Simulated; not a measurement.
# Fe4As4Se4, PBE +U: a self-consistent calculation at fixed positions

Program: an electronic-structure code (development build), plane waves with its own PAW datasets. The cell is a known structure type with other elements put in, at an estimated volume. It was generated, and needn't be a real material.

## Input

Lengths are in Å, energies in eV and positions fractional. Keys for the starting density, mixing and convergence are left out.

```yaml
crystal:
  lattice:
    - [5.959647, 0.0, 0.0]
    - [0.0, 5.888056, 0.0]
    - [-2.275633, 0.0, 5.554071]
  atoms:
    - { symbol: Fe, position: [0.272, 0.0, 0.289] }
    - { symbol: Fe, position: [0.728, 0.0, 0.711] }
    - { symbol: Fe, position: [0.275, 0.502, 0.787] }
    - { symbol: Fe, position: [0.725, 0.498, 0.213] }
    - { symbol: As, position: [0.154, 0.371, 0.363] }
    - { symbol: As, position: [0.846, 0.629, 0.637] }
    - { symbol: As, position: [0.155, 0.129, 0.863] }
    - { symbol: As, position: [0.845, 0.871, 0.137] }
    - { symbol: Se, position: [0.346, 0.63, 0.175] }
    - { symbol: Se, position: [0.654, 0.37, 0.825] }
    - { symbol: Se, position: [0.343, 0.869, 0.675] }
    - { symbol: Se, position: [0.657, 0.131, 0.325] }
kpoints:
  mp_grid: { grid: [3, 3, 3], shift: [0.5, 0.0, 0.0] }
magnetization:
  spin_polarized: false
scf:
  occupations: { method: fermi_dirac }
  lower_state_search: "off"
hamiltonian:
  pseudopotentials: { kind: paw }
  xc: pbe
  hubbard:
    projectors: all-electron-ortho-atomic
    sites: [{ species: Fe, l: d, u_eff: 3.96 }]
basis:
  ecutwfc: 420
```

## Result

- Free energy: -59212.0754 eV per cell, -4934.3396 eV per atom (its zero depends on the PAW datasets)
- Energy extrapolated to zero smearing: -59212.0412 eV per cell
- Valence electrons: 188
- k-points at the start of the run: 14
- Spin: not polarised

Electrons near each atom are the smooth valence density's integral over a sphere (radii in Å: Fe 1.40, As 1.40, Se 1.40). The spheres may overlap, only waves up to 11 Å⁻¹ are summed, and the values aren't ionic charges.

| Atom | Electrons |
|---|---|
| Fe 1 | 16.18 |
| Fe 2 | 16.18 |
| Fe 3 | 16.22 |
| Fe 4 | 16.22 |
| As 5 | 14.15 |
| As 6 | 14.15 |
| As 7 | 14.15 |
| As 8 | 14.15 |
| Se 9 | 15.29 |
| Se 10 | 15.29 |
| Se 11 | 15.29 |
| Se 12 | 15.29 |

Eigenvalues of the Hubbard occupation matrices (for one spin):

- Fe 1 3d: 0.44 0.49 0.78 0.91 0.92
- Fe 2 3d: 0.44 0.49 0.78 0.91 0.92
- Fe 3 3d: 0.45 0.49 0.78 0.91 0.92
- Fe 4 3d: 0.45 0.49 0.78 0.91 0.92

Long-wave Fourier components of the smooth valence density, as its integral over the cell times exp(-iG·r), in electrons:

| h k l | d, Å | Re | Im |
|---|---|---|---|
| 0 1 0 | 5.888 | -0.13 | 0.00 |
| 0 0 1 | 5.554 | -0.35 | 0.00 |
| 1 0 0 | 5.515 | -10.2 | 0.00 |
| 1 0 -1 | 4.966 | -0.68 | 0.00 |
| 0 1 1 | 4.040 | -7.40 | 0.00 |
| 0 1 -1 | 4.040 | -6.56 | 0.00 |
| 1 1 0 | 4.025 | 3.52 | 0.00 |
| 1 -1 0 | 4.025 | -2.03 | 0.00 |
| 1 1 -1 | 3.796 | 27.2 | 0.00 |
| 1 -1 -1 | 3.796 | 26.9 | 0.00 |
| 1 0 1 | 3.332 | -0.02 | 0.00 |
| 1 0 -2 | 2.974 | -7.67 | 0.00 |
| 2 0 -1 | 2.956 | 1.15 | 0.00 |
| 0 2 0 | 2.944 | 40.5 | 0.00 |

This state isn't known to be the ground state.
